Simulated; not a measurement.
# Pb2Cl2F2, r2SCAN: a self-consistent calculation at fixed positions

Program: an electronic-structure code (development build), plane waves with its own PAW datasets. The cell is a known structure type with other elements put in, at an estimated volume, with no exact symmetry. It was generated, and needn't be a real material.

## Input

Lengths are in Å, energies in eV and positions fractional. Keys for the starting density, mixing and convergence are left out.

```yaml
crystal:
  lattice:
    - [3.99436929, 0.11733482, -0.00024769]
    - [0.11733482, 3.95838286, 0.0184501]
    - [-0.00043616, 0.03252574, 6.98677684]
  atoms:
    - { symbol: Pb, position: [0.026136, 0.455891, 0.219463] }
    - { symbol: Pb, position: [0.524842, 0.036722, 0.775286] }
    - { symbol: Cl, position: [0.013316, 0.434779, 0.646515] }
    - { symbol: Cl, position: [0.538462, 0.02842, 0.337828] }
    - { symbol: F, position: [0.497794, 0.483145, 0.002964] }
    - { symbol: F, position: [0.003236, 0.982971, 0.012203] }
kpoints:
  mp_grid: { grid: [5, 5, 3], shift: [0.0, 0.0, 0.0] }
magnetization:
  spin_polarized: false
scf:
  occupations: { method: tetrahedron }
  lower_state_search: "off"
hamiltonian:
  pseudopotentials: { kind: paw }
  xc: r2scan
basis:
  ecutwfc: 500
```

## Result

- Free energy: -27633.8379 eV per cell, -4605.6397 eV per atom (its zero depends on the PAW datasets)
- Valence electrons: 56
- k-points at the start of the run: 38
- Spin: not polarised

Electrons near each atom are the smooth valence density's integral over a sphere (radii in Å: Pb 1.40, Cl 1.28, F 0.96). The spheres may overlap, only waves up to 11 Å⁻¹ are summed, and the values aren't ionic charges.

| Atom | Electrons |
|---|---|
| Pb 1 | 11.85 |
| Pb 2 | 11.82 |
| Cl 3 | 6.30 |
| Cl 4 | 6.31 |
| F 5 | 6.73 |
| F 6 | 6.73 |

Long-wave Fourier components of the smooth valence density, as the integral over the cell of the density times exp(-iG·r), in electrons:

| h k l | d, Å | Re | Im |
|---|---|---|---|
| 0 0 1 | 6.987 | 10.7 | -0.96 |
| 1 0 0 | 3.989 | 0.11 | 0.47 |
| 0 1 0 | 3.953 | 0.45 | -7.36 |
| 0 0 2 | 3.493 | -7.34 | -1.92 |
| 1 0 -1 | 3.465 | 1.38 | 9.42 |
| 1 0 1 | 3.463 | -1.65 | -10.6 |
| 0 1 1 | 3.454 | 0.24 | 9.93 |
| 0 1 -1 | 3.427 | -0.46 | -8.46 |
| 1 1 0 | 2.895 | -9.35 | 3.29 |
| 1 -1 0 | 2.729 | -8.22 | 2.89 |
| 1 1 1 | 2.680 | 9.92 | 1.24 |
| 1 1 -1 | 2.668 | 12.5 | 1.28 |
| 0 1 2 | 2.630 | -1.59 | 12.2 |
| 1 0 -2 | 2.629 | 2.11 | 9.71 |

This state isn't known to be the ground state.
